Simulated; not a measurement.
# Ca2Sb2Cu2, PBE: a self-consistent calculation at fixed positions

Program: an electronic-structure code (development build), plane waves with its own PAW datasets. The cell is strained, with displaced atoms. It was generated, and needn't be a real material.

## Input

Lengths are in Å, energies in eV and positions fractional. Keys for the starting density, mixing and convergence are left out.

```yaml
crystal:
  lattice:
    - [4.516958, 0.092086, 0.076594]
    - [-2.17873, 3.538344, 0.019821]
    - [0.140179, 0.122819, 8.468281]
  atoms:
    - { symbol: Ca, position: [0.019853, 0.009664, 0.001538] }
    - { symbol: Ca, position: [0.999981, 0.995975, 0.505514] }
    - { symbol: Sb, position: [0.336148, 0.669193, 0.748644] }
    - { symbol: Sb, position: [0.688189, 0.33002, 0.265839] }
    - { symbol: Cu, position: [0.348597, 0.659348, 0.251313] }
    - { symbol: Cu, position: [0.680506, 0.335142, 0.752233] }
kpoints:
  mp_grid: { grid: [5, 5, 2], shift: [0.0, 0.0, 0.0] }
magnetization:
  spin_polarized: false
scf:
  occupations: { method: fermi_dirac, width: 0.0924 }
  lower_state_search: "off"
hamiltonian:
  pseudopotentials: { kind: paw }
  xc: pbe
basis:
  ecutwfc: 420
```

## Result

- Free energy: -29856.6484 eV per cell, -4976.1081 eV per atom (its zero depends on the PAW datasets)
- Energy extrapolated to zero smearing: -29856.6283 eV per cell
- Valence electrons: 88
- k-points at the start of the run: 26
- Spin: not polarised

Electrons near each atom are the smooth valence density's integral over a sphere (radii in Å: Ca 1.40, Sb 1.40, Cu 1.40). The spheres may overlap, only waves up to 11 Å⁻¹ are summed, and the values aren't ionic charges.

| Atom | Electrons |
|---|---|
| Ca 1 | 8.41 |
| Ca 2 | 8.46 |
| Sb 3 | 13.40 |
| Sb 4 | 13.37 |
| Cu 5 | 18.70 |
| Cu 6 | 18.72 |

Long-wave Fourier components of the smooth valence density, as the integral over the cell of the density times exp(-iG·r), in electrons:

| h k l | d, Å | Re | Im |
|---|---|---|---|
| 0 0 1 | 8.462 | -1.40 | 0.29 |
| 0 0 2 | 4.231 | -41.0 | 2.14 |
| 1 0 0 | 3.892 | -12.3 | 1.38 |
| 1 -1 0 | 3.747 | -13.6 | 1.98 |
| 1 0 1 | 3.596 | -8.38 | -0.16 |
| 0 1 0 | 3.581 | -13.5 | -0.54 |
| 1 0 -1 | 3.478 | 9.20 | -2.55 |
| 1 -1 1 | 3.441 | 11.3 | -1.38 |
| 1 -1 -1 | 3.412 | -10.2 | 1.69 |
| 0 1 1 | 3.333 | 9.46 | 0.49 |
| 0 1 -1 | 3.263 | -8.63 | -0.57 |
| 1 0 2 | 2.929 | 31.2 | -3.81 |
| 1 -1 2 | 2.821 | 34.7 | -4.56 |
| 0 0 3 | 2.821 | 2.45 | 0.04 |

This state isn't known to be the ground state.
